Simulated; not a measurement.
# Ag2Fe2S4, r2SCAN +U: a self-consistent calculation at fixed positions

Program: an electronic-structure code (development build), plane waves with its own PAW datasets. The cell is strained, with displaced atoms. It was generated, and needn't be a real material.

## Input

Lengths are in Å, energies in eV and positions fractional. Keys for the starting density, mixing and convergence are left out.

```yaml
crystal:
  lattice:
    - [0.114675, 5.318107, -0.032166]
    - [5.560641, 0.114675, 0.011343]
    - [2.826342, 2.748479, -5.171476]
  atoms:
    - { symbol: Ag, position: [0.96809, 0.997867, 0.013196] }
    - { symbol: Ag, position: [0.761645, 0.264705, 0.489142] }
    - { symbol: Fe, position: [0.514483, 0.492764, 0.983318] }
    - { symbol: Fe, position: [0.276461, 0.752793, 0.474176] }
    - { symbol: S, position: [0.32831, 0.427577, 0.776796] }
    - { symbol: S, position: [0.586239, 0.128656, 0.247323] }
    - { symbol: S, position: [0.867786, 0.870548, 0.743885] }
    - { symbol: S, position: [0.173507, 0.596166, 0.267718] }
kpoints:
  mp_grid: { grid: [4, 4, 4], shift: [0.5, 0.0, 0.0] }
magnetization:
  spin_polarized: true
scf:
  occupations: { method: fermi_dirac, width: 0.0233 }
hamiltonian:
  pseudopotentials: { kind: paw }
  xc: r2scan
  hubbard:
    projectors: atomic
    sites: [{ species: Fe, l: d, u: 2.64, j: 0.92 }]
basis:
  ecutwfc: 500
```

## Result

- Free energy: -27803.4922 eV per cell, -3475.4365 eV per atom (its zero depends on the PAW datasets)
- Energy extrapolated to zero smearing: -27803.4922 eV per cell
- Valence electrons: 94
- k-points at the start of the run: 32
- Spin: collinear
- Total spin moment of the cell: about 0.0 μB

Electrons near each atom are the smooth valence density's integral over a sphere (radii in Å: Ag 1.40, Fe 1.40, S 1.32). The spheres may overlap, only waves up to 11 Å⁻¹ are summed, and the values aren't ionic charges. The spin moments are the program's own, from other spheres that don't overlap.

| Atom | Electrons | Spin moment, μB |
|---|---|---|
| Ag 1 | 18.23 | 0.00 |
| Ag 2 | 18.23 | 0.00 |
| Fe 3 | 15.86 | -3.31 |
| Fe 4 | 15.88 | 3.29 |
| S 5 | 5.64 | 0.01 |
| S 6 | 5.74 | 0.00 |
| S 7 | 5.54 | 0.01 |
| S 8 | 5.63 | 0.00 |

Long-wave Fourier components of the smooth valence density, as its integral over the cell times exp(-iG·r), in electrons:

| h k l | d, Å | Re | Im |
|---|---|---|---|
| 0 0 1 | 5.161 | 0.24 | -3.28 |
| 0 1 0 | 4.902 | -0.41 | -2.06 |
| 0 1 1 | 4.883 | 2.46 | -1.78 |
| 1 0 1 | 4.749 | 0.37 | 1.73 |
| 1 0 0 | 4.701 | 0.09 | 4.57 |
| 1 1 1 | 3.924 | -0.20 | 4.76 |
| 1 -1 0 | 3.762 | -0.36 | 5.49 |
| 1 1 2 | 3.133 | 47.9 | -7.07 |
| 1 1 0 | 3.115 | 47.9 | 9.15 |
| 1 -1 1 | 3.058 | 47.6 | 12.2 |
| 1 -1 -1 | 3.023 | 48.2 | -13.0 |
| 0 1 -1 | 2.931 | 2.26 | 2.96 |
| 0 1 2 | 2.919 | -0.50 | -8.25 |
| 1 0 2 | 2.905 | 4.20 | 1.48 |

This state isn't known to be the ground state.
